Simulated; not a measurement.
# F4Bi2K2, PBE: a self-consistent calculation at fixed positions

Program: an electronic-structure code (development build), plane waves with its own PAW datasets. The cell is a known structure type with other elements put in, then strained and with its atoms displaced. It was generated, and needn't be a real material.

## Input

Lengths are in Å, energies in eV and positions fractional. Keys for the starting density, mixing and convergence are left out.

```yaml
crystal:
  lattice:
    - [4.08798, 4.130029, 0.001632]
    - [4.086065, -4.128131, 0.001985]
    - [3.566555, 0.001047, -5.118828]
  atoms:
    - { symbol: F, position: [0.544621, 0.90371, 0.720759] }
    - { symbol: F, position: [0.0965, 0.462298, 0.770168] }
    - { symbol: F, position: [0.454495, 0.077865, 0.284524] }
    - { symbol: F, position: [0.905168, 0.54009, 0.222087] }
    - { symbol: Bi, position: [0.146597, 0.868147, 0.747319] }
    - { symbol: Bi, position: [0.858082, 0.140585, 0.251094] }
    - { symbol: K, position: [0.612529, 0.388244, 0.755218] }
    - { symbol: K, position: [0.37801, 0.622352, 0.255866] }
kpoints:
  mp_grid: { grid: [4, 4, 4], shift: [0.0, 0.0, 0.0] }
magnetization:
  spin_polarized: false
scf:
  occupations: { method: fermi_dirac }
  lower_state_search: "off"
hamiltonian:
  pseudopotentials: { kind: paw }
  xc: pbe
basis:
  ecutwfc: 420
```

## Result

- Free energy: -31103.6115 eV per cell, -3887.9514 eV per atom (its zero depends on the PAW datasets)
- Energy extrapolated to zero smearing: -31103.5471 eV per cell
- Valence electrons: 76
- k-points at the start of the run: 36
- Spin: not polarised

Electrons near each atom are the smooth valence density's integral over a sphere (radii in Å: F 0.96, Bi 1.40, K 1.40). The spheres may overlap, only waves up to 11 Å⁻¹ are summed, and the values aren't ionic charges.

| Atom | Electrons |
|---|---|
| F 1 | 6.68 |
| F 2 | 6.67 |
| F 3 | 6.68 |
| F 4 | 6.67 |
| Bi 5 | 12.68 |
| Bi 6 | 12.69 |
| K 7 | 7.83 |
| K 8 | 7.83 |

Long-wave Fourier components of the smooth valence density, as its integral over the cell times exp(-iG·r), in electrons:

| h k l | d, Å | Re | Im |
|---|---|---|---|
| 1 0 0 | 5.208 | 2.43 | -0.62 |
| 0 1 0 | 5.206 | 3.50 | 0.65 |
| 0 0 1 | 5.120 | -0.93 | 0.09 |
| 1 0 1 | 4.894 | 16.1 | 0.07 |
| 0 1 1 | 4.893 | -15.5 | -0.59 |
| 1 -1 0 | 4.129 | -19.1 | 0.47 |
| 1 1 1 | 4.066 | 0.29 | 0.10 |
| 1 1 0 | 3.354 | 6.83 | -1.33 |
| 1 -1 1 | 3.214 | 10.8 | 0.81 |
| 1 -1 -1 | 3.214 | -9.95 | -1.72 |
| 1 0 -1 | 3.039 | -5.61 | 0.92 |
| 0 1 -1 | 3.039 | 4.68 | 0.05 |
| 1 1 2 | 3.037 | -8.37 | 1.80 |
| 2 0 1 | 2.898 | 38.8 | -0.02 |

This state isn't known to be the ground state.
